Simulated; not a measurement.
# Gd4Na2Ni2S8, PBE: a self-consistent calculation at fixed positions

Program: an electronic-structure code (development build), plane waves with its own PAW datasets. The cell is disordered. It was generated, and needn't be a real material.

## Input

Lengths are in Å, energies in eV and positions fractional. Keys for the starting density, mixing and convergence are left out.

```yaml
crystal:
  lattice:
    - [6.833859, -0.214548, 0.761516]
    - [-1.007217, 7.63506, 0.384334]
    - [0.600323, 1.124253, 7.107772]
  atoms:
    - { symbol: Gd, position: [0.255943, 0.665006, 0.789518] }
    - { symbol: Gd, position: [0.131551, 0.301043, 0.534236] }
    - { symbol: Gd, position: [0.418692, 0.327354, 0.081038] }
    - { symbol: Gd, position: [0.07082, 0.923287, 0.28897] }
    - { symbol: Na, position: [0.531304, 0.861138, 0.277253] }
    - { symbol: Na, position: [0.650856, 0.176007, 0.74388] }
    - { symbol: Ni, position: [0.854025, 0.650479, 0.101184] }
    - { symbol: Ni, position: [0.627953, 0.407235, 0.393847] }
    - { symbol: S, position: [0.860772, 0.000408, 0.977828] }
    - { symbol: S, position: [0.707373, 0.923887, 0.559483] }
    - { symbol: S, position: [0.215851, 0.08495, 0.875445] }
    - { symbol: S, position: [0.240361, 0.614873, 0.206271] }
    - { symbol: S, position: [0.618428, 0.527436, 0.684884] }
    - { symbol: S, position: [0.614103, 0.778236, 0.925481] }
    - { symbol: S, position: [0.893489, 0.735761, 0.693282] }
    - { symbol: S, position: [0.997337, 0.373324, 0.153617] }
kpoints:
  mp_grid: { grid: [3, 3, 3], shift: [0.5, 0.5, 0.0] }
magnetization:
  spin_polarized: false
scf:
  occupations: { method: methfessel_paxton, width: 0.0173 }
  lower_state_search: "off"
hamiltonian:
  pseudopotentials: { kind: paw }
  xc: pbe
basis:
  ecutwfc: 420
```

## Result

- Free energy: -59173.7930 eV per cell, -3698.3621 eV per atom (its zero depends on the PAW datasets)
- Energy extrapolated to zero smearing: -59173.7930 eV per cell
- Valence electrons: 174
- k-points at the start of the run: 14
- Spin: not polarised

Electrons near each atom are the smooth valence density's integral over a sphere (radii in Å: Gd 1.40, Na 1.40, Ni 1.38, S 1.32). The spheres may overlap, only waves up to 11 Å⁻¹ are summed, and the values aren't ionic charges.

| Atom | Electrons |
|---|---|
| Gd 1 | 15.83 |
| Gd 2 | 15.79 |
| Gd 3 | 15.85 |
| Gd 4 | 15.85 |
| Na 5 | 8.43 |
| Na 6 | 8.43 |
| Ni 7 | 17.34 |
| Ni 8 | 17.22 |
| S 9 | 5.30 |
| S 10 | 5.34 |
| S 11 | 5.30 |
| S 12 | 5.30 |
| S 13 | 5.34 |
| S 14 | 5.37 |
| S 15 | 5.42 |
| S 16 | 5.22 |

Long-wave Fourier components of the smooth valence density, as its integral over the cell times exp(-iG·r), in electrons:

| h k l | d, Å | Re | Im |
|---|---|---|---|
| 0 1 0 | 7.417 | -19.5 | 5.91 |
| 0 0 1 | 6.907 | 6.01 | -16.0 |
| 1 0 0 | 6.625 | 0.85 | 1.00 |
| 0 1 1 | 5.751 | -0.84 | 20.3 |
| 1 -1 0 | 5.513 | 21.7 | -16.1 |
| 1 0 1 | 5.425 | 5.49 | -7.61 |
| 0 1 -1 | 4.562 | -1.98 | 15.5 |
| 1 1 0 | 4.516 | 4.84 | 13.8 |
| 1 1 1 | 4.414 | -19.7 | 18.4 |
| 1 -1 1 | 4.344 | -22.9 | -26.9 |
| 1 0 -1 | 4.323 | -7.63 | 3.26 |
| 1 -1 -1 | 4.275 | 26.9 | 7.81 |
| 0 2 0 | 3.708 | -15.8 | 16.8 |
| 0 2 1 | 3.631 | 30.0 | -42.7 |

This state isn't known to be the ground state.
